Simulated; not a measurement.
# Sm2Cl4, r2SCAN +U: a self-consistent calculation at fixed positions

Program: an electronic-structure code (development build), plane waves with its own PAW datasets. The cell is a known structure type with other elements put in, at an estimated volume. It was generated, and needn't be a real material.

## Input

Lengths are in Å, energies in eV and positions fractional. Keys for the starting density, mixing and convergence are left out.

```yaml
crystal:
  lattice:
    - [3.53537121, 3.53537121, 0.0]
    - [-3.53537121, 3.53537121, 0.0]
    - [0.0, 0.0, 7.07074242]
  atoms:
    - { symbol: Sm, position: [0.0, 0.0, 0.0], spin: 6.0 }
    - { symbol: Sm, position: [0.5, 0.5, 0.5], spin: 6.0 }
    - { symbol: Cl, position: [0.5, 0.0, 0.25] }
    - { symbol: Cl, position: [0.0, 0.5, 0.75] }
    - { symbol: Cl, position: [0.5, 0.0, 0.75] }
    - { symbol: Cl, position: [0.0, 0.5, 0.25] }
kpoints:
  mp_grid: { grid: [4, 4, 3], shift: [0.0, 0.0, 0.5] }
magnetization:
  spin_polarized: true
scf:
  occupations: { method: gaussian, width: 0.0795 }
hamiltonian:
  pseudopotentials: { kind: paw }
  xc: r2scan
  hubbard:
    projectors: all-electron-ortho-atomic
    sites: [{ species: Sm, l: f, u_eff: 4.31 }]
basis:
  ecutwfc: 500
```

## Result

- Free energy: -20866.6432 eV per cell, -3477.7739 eV per atom (its zero depends on the PAW datasets)
- Energy extrapolated to zero smearing: -20866.6432 eV per cell
- Valence electrons: 60
- k-points at the start of the run: 12
- Spin: collinear
- Total spin moment of the cell: about 12.0 μB

Electrons near each atom are the smooth valence density's integral over a sphere (radii in Å: Sm 1.40, Cl 1.28). The spheres may overlap, only waves up to 11 Å⁻¹ are summed, and the values aren't ionic charges. The spin moments are the program's own, from other spheres that don't overlap.

| Atom | Electrons | Spin moment, μB |
|---|---|---|
| Sm 1 | 13.71 | 5.92 |
| Sm 2 | 13.71 | 5.92 |
| Cl 3 | 6.26 | -0.02 |
| Cl 4 | 6.26 | -0.02 |
| Cl 5 | 6.26 | -0.02 |
| Cl 6 | 6.26 | -0.02 |

Long-wave Fourier components of the smooth valence density, as the integral over the cell of the density times exp(-iG·r), in electrons:

| h k l | d, Å | Re | Im |
|---|---|---|---|
| 0 1 1 | 4.082 | 22.2 | 0.00 |
| 0 1 -1 | 4.082 | 22.2 | 0.00 |
| 1 0 1 | 4.082 | 22.2 | 0.00 |
| 1 0 -1 | 4.082 | 22.2 | 0.00 |
| 1 1 0 | 3.535 | 2.87 | 0.00 |
| 1 -1 0 | 3.535 | 2.87 | 0.00 |
| 0 0 2 | 3.535 | 2.87 | 0.00 |
| 0 2 0 | 2.500 | 25.0 | 0.00 |
| 1 1 2 | 2.500 | 25.0 | 0.00 |
| 1 1 -2 | 2.500 | 25.0 | 0.00 |
| 1 -1 2 | 2.500 | 25.0 | 0.00 |
| 1 -1 -2 | 2.500 | 25.0 | 0.00 |
| 2 0 0 | 2.500 | 25.0 | 0.00 |
| 1 2 1 | 2.132 | 11.9 | 0.00 |

This state isn't known to be the ground state. An open f shell has many self-consistent states, and a run often ends in a higher one.
